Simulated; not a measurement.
# Hg2Cr4O7, a composed functional: a self-consistent calculation at fixed positions

Program: an electronic-structure code (development build), plane waves with its own PAW datasets. The cell is a crystal's, with a point defect. It was generated, and needn't be a real material.

## Input

Lengths are in Å, energies in eV and positions fractional. Keys for the starting density, mixing and convergence are left out.

```yaml
crystal:
  lattice:
    - [-0.004262, 4.262628, 4.242728]
    - [4.27198, 0.017327, 4.221139]
    - [4.29201, 4.261069, -0.002704]
  atoms:
    - { symbol: Hg, position: [0.373371, 0.363986, 0.372972] }
    - { symbol: Hg, position: [0.639434, 0.624901, 0.62031] }
    - { symbol: Cr, position: [0.007659, 0.993801, 0.007798] }
    - { symbol: Cr, position: [0.503251, 0.997324, 0.996962] }
    - { symbol: Cr, position: [0.994973, 0.004313, 0.509796] }
    - { symbol: Cr, position: [0.986439, 0.519044, 0.994763] }
    - { symbol: O, position: [0.221179, 0.240826, 0.221712] }
    - { symbol: O, position: [0.189477, 0.766661, 0.77553] }
    - { symbol: O, position: [0.218658, 0.234188, 0.830797] }
    - { symbol: O, position: [0.77124, 0.187756, 0.766817] }
    - { symbol: O, position: [0.771741, 0.786878, 0.756741] }
    - { symbol: O, position: [0.235774, 0.790274, 0.235666] }
    - { symbol: O, position: [0.767897, 0.767661, 0.182998] }
kpoints:
  mp_grid: { grid: [4, 4, 4], shift: [0.5, 0.5, 0.5] }
magnetization:
  spin_polarized: false
scf:
  occupations: { method: fermi_dirac }
  lower_state_search: "off"
hamiltonian:
  pseudopotentials: { kind: paw }
  xc: { exchange: { b88: 0.56, rpbe: 0.44 }, correlation: pbe }
basis:
  ecutwfc: 420
```

## Result

- Free energy: -45195.7206 eV per cell, -3476.5939 eV per atom (its zero depends on the PAW datasets)
- Energy extrapolated to zero smearing: -45195.3685 eV per cell
- Valence electrons: 138
- k-points at the start of the run: 32
- Spin: not polarised

Electrons near each atom are the smooth valence density's integral over a sphere (radii in Å: Hg 1.40, Cr 1.40, O 0.95). The spheres may overlap, only waves up to 11 Å⁻¹ are summed, and the values aren't ionic charges.

| Atom | Electrons |
|---|---|
| Hg 1 | 18.72 |
| Hg 2 | 18.73 |
| Cr 3 | 13.97 |
| Cr 4 | 14.28 |
| Cr 5 | 14.15 |
| Cr 6 | 14.32 |
| O 7 | 5.73 |
| O 8 | 5.72 |
| O 9 | 5.74 |
| O 10 | 5.75 |
| O 11 | 5.79 |
| O 12 | 5.72 |
| O 13 | 5.77 |

Long-wave Fourier components of the smooth valence density, as its integral over the cell times exp(-iG·r), in electrons:

| h k l | d, Å | Re | Im |
|---|---|---|---|
| 1 0 0 | 4.926 | 7.80 | -2.93 |
| 0 0 1 | 4.923 | 7.86 | 5.32 |
| 1 1 1 | 4.919 | -6.77 | 5.41 |
| 0 1 0 | 4.893 | 7.69 | 6.26 |
| 0 1 1 | 4.284 | 3.92 | 3.89 |
| 1 0 1 | 4.253 | -6.46 | 1.13 |
| 1 1 0 | 4.233 | -7.26 | 2.58 |
| 1 1 2 | 3.024 | -23.9 | -3.53 |
| 1 0 -1 | 3.020 | 31.8 | -5.06 |
| 1 -1 0 | 3.013 | 30.9 | -3.70 |
| 2 1 1 | 3.007 | -31.2 | 0.93 |
| 1 2 1 | 3.003 | -22.7 | -1.82 |
| 0 1 -1 | 2.994 | 22.7 | 0.23 |
| 0 1 2 | 2.584 | 32.6 | -3.92 |

This state isn't known to be the ground state.
